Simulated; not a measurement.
# Au4Pt4Hg4, a composed functional: a self-consistent calculation at fixed positions

Program: an electronic-structure code (development build), plane waves with its own PAW datasets. The cell is a known structure type with other elements put in, then strained and with its atoms displaced. It was generated, and needn't be a real material.

## Input

Lengths are in Å, energies in eV and positions fractional. Keys for the starting density, mixing and convergence are left out.

```yaml
crystal:
  lattice:
    - [2.124142, 3.658359, -0.014751]
    - [-2.101656, 3.645377, -0.00709]
    - [-0.027235, -0.044829, 15.107095]
  atoms:
    - { symbol: Au, position: [0.346935, 0.319128, 0.143658] }
    - { symbol: Au, position: [0.672798, 0.687317, 0.642841] }
    - { symbol: Au, position: [0.337133, 0.33965, 0.353153] }
    - { symbol: Au, position: [0.661567, 0.679354, 0.8542] }
    - { symbol: Pt, position: [0.990062, 0.99379, 0.997072] }
    - { symbol: Pt, position: [0.011866, 0.989355, 0.50122] }
    - { symbol: Hg, position: [0.310871, 0.360635, 0.607839] }
    - { symbol: Hg, position: [0.662052, 0.672548, 0.114907] }
    - { symbol: Hg, position: [0.319978, 0.355437, 0.888446] }
    - { symbol: Hg, position: [0.65483, 0.670344, 0.390732] }
    - { symbol: Pt, position: [0.987247, 0.020153, 0.250964] }
    - { symbol: Pt, position: [0.006193, 0.00214, 0.750543] }
kpoints:
  mp_grid: { grid: [5, 5, 2], shift: [0.5, 0.5, 0.5] }
magnetization:
  spin_polarized: false
scf:
  occupations: { method: fermi_dirac }
  lower_state_search: "off"
hamiltonian:
  pseudopotentials: { kind: paw }
  xc: { exchange: { slater: 0.23, b88: 0.77 }, correlation: vwn5 }
basis:
  ecutwfc: 420
```

## Result

- Free energy: -158400.6724 eV per cell, -13200.0560 eV per atom (its zero depends on the PAW datasets)
- Energy extrapolated to zero smearing: -158400.6069 eV per cell
- Valence electrons: 228
- k-points at the start of the run: 25
- Spin: not polarised

Electrons near each atom are the smooth valence density's integral over a sphere (radii in Å: Au 1.40, Pt 1.40, Hg 1.40). The spheres may overlap, only waves up to 11 Å⁻¹ are summed, and the values aren't ionic charges.

| Atom | Electrons |
|---|---|
| Au 1 | 18.13 |
| Au 2 | 18.10 |
| Au 3 | 18.10 |
| Au 4 | 18.10 |
| Pt 5 | 16.76 |
| Pt 6 | 16.78 |
| Hg 7 | 18.93 |
| Hg 8 | 18.93 |
| Hg 9 | 18.91 |
| Hg 10 | 18.90 |
| Pt 11 | 16.81 |
| Pt 12 | 16.79 |

Long-wave Fourier components of the smooth valence density, as its integral over the cell times exp(-iG·r), in electrons:

| h k l | d, Å | Re | Im |
|---|---|---|---|
| 0 0 1 | 15.107 | -0.77 | -0.12 |
| 0 0 2 | 7.553 | -4.23 | 0.29 |
| 0 0 3 | 5.036 | -2.42 | 2.44 |
| 0 0 4 | 3.777 | -51.4 | -1.12 |
| 1 0 0 | 3.667 | -4.64 | -1.04 |
| 1 1 0 | 3.652 | -5.17 | 2.26 |
| 0 1 0 | 3.648 | -4.88 | 3.52 |
| 1 0 -1 | 3.569 | 1.76 | -2.42 |
| 1 0 1 | 3.559 | -3.49 | 6.00 |
| 1 1 -1 | 3.554 | -3.47 | 2.96 |
| 0 1 1 | 3.546 | -7.83 | -2.30 |
| 0 1 -1 | 3.546 | 10.2 | -1.00 |
| 1 1 1 | 3.545 | 3.79 | -0.18 |
| 1 0 -2 | 3.307 | 1.02 | -0.97 |

This state isn't known to be the ground state.
